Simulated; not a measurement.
# RuAu2Cl6, r2SCAN0: a self-consistent calculation at fixed positions

Program: an electronic-structure code (development build), plane waves with its own PAW datasets. The cell is a known structure type with other elements put in, at an estimated volume. It was generated, and needn't be a real material.

## Input

Lengths are in Å, energies in eV and positions fractional. Keys for the starting density, mixing and convergence are left out.

```yaml
crystal:
  lattice:
    - [0.0, 4.598701, 4.598701]
    - [4.598701, 0.0, 4.598701]
    - [4.598701, 4.598701, 0.0]
  atoms:
    - { symbol: Ru, position: [0.0, 0.0, 0.0] }
    - { symbol: Au, position: [0.25, 0.25, 0.25] }
    - { symbol: Au, position: [0.75, 0.75, 0.75] }
    - { symbol: Cl, position: [0.777, 0.223, 0.223] }
    - { symbol: Cl, position: [0.223, 0.777, 0.223] }
    - { symbol: Cl, position: [0.223, 0.777, 0.777] }
    - { symbol: Cl, position: [0.777, 0.223, 0.777] }
    - { symbol: Cl, position: [0.223, 0.223, 0.777] }
    - { symbol: Cl, position: [0.777, 0.777, 0.223] }
kpoints:
  mp_grid: { grid: [2, 2, 2], shift: [0, 0, 0] }
magnetization:
  spin_polarized: false
scf:
  occupations: { method: fermi_dirac }
hamiltonian:
  pseudopotentials: { kind: paw }
  xc: r2scan0
basis:
  ecutwfc: 500
```

## Result

The hybrid ran on the mesh above. Its free energy and density were then corrected to a 4×4×4 mesh, by adding the change that an r2SCAN run showed between the two meshes.

- Free energy: -38706.8623 eV per cell, -4300.7625 eV per atom (its zero depends on the PAW datasets)
- Valence electrons: 96
- k-points at the start of the run: 3
- Spin: not polarised

Electrons near each atom are the smooth valence density's integral over a sphere (radii in Å: Ru 1.40, Au 1.40, Cl 1.28). The spheres may overlap, only waves up to 11 Å⁻¹ are summed, and the values aren't ionic charges.

| Atom | Electrons |
|---|---|
| Ru 1 | 17.16 |
| Au 2 | 17.43 |
| Au 3 | 17.43 |
| Cl 4 | 6.50 |
| Cl 5 | 6.50 |
| Cl 6 | 6.50 |
| Cl 7 | 6.50 |
| Cl 8 | 6.50 |
| Cl 9 | 6.50 |

Long-wave Fourier components of the smooth valence density, as its integral over the cell times exp(-iG·r), in electrons:

| h k l | d, Å | Re | Im |
|---|---|---|---|
| 0 0 1 | 5.310 | 18.9 | 0.00 |
| 0 1 0 | 5.310 | 18.9 | 0.00 |
| 1 0 0 | 5.310 | 18.9 | 0.00 |
| 1 1 1 | 5.310 | 18.9 | 0.00 |
| 0 1 1 | 4.599 | -6.88 | 0.00 |
| 1 0 1 | 4.599 | -6.88 | 0.00 |
| 1 1 0 | 4.599 | -6.88 | 0.00 |
| 0 1 -1 | 3.252 | 28.4 | 0.00 |
| 1 0 -1 | 3.252 | 28.4 | 0.00 |
| 1 1 2 | 3.252 | 28.4 | 0.00 |
| 1 2 1 | 3.252 | 28.4 | 0.00 |
| 1 -1 0 | 3.252 | 28.4 | 0.00 |
| 2 1 1 | 3.252 | 28.4 | 0.00 |
| 0 1 2 | 2.773 | 7.97 | 0.00 |

This state isn't known to be the ground state.
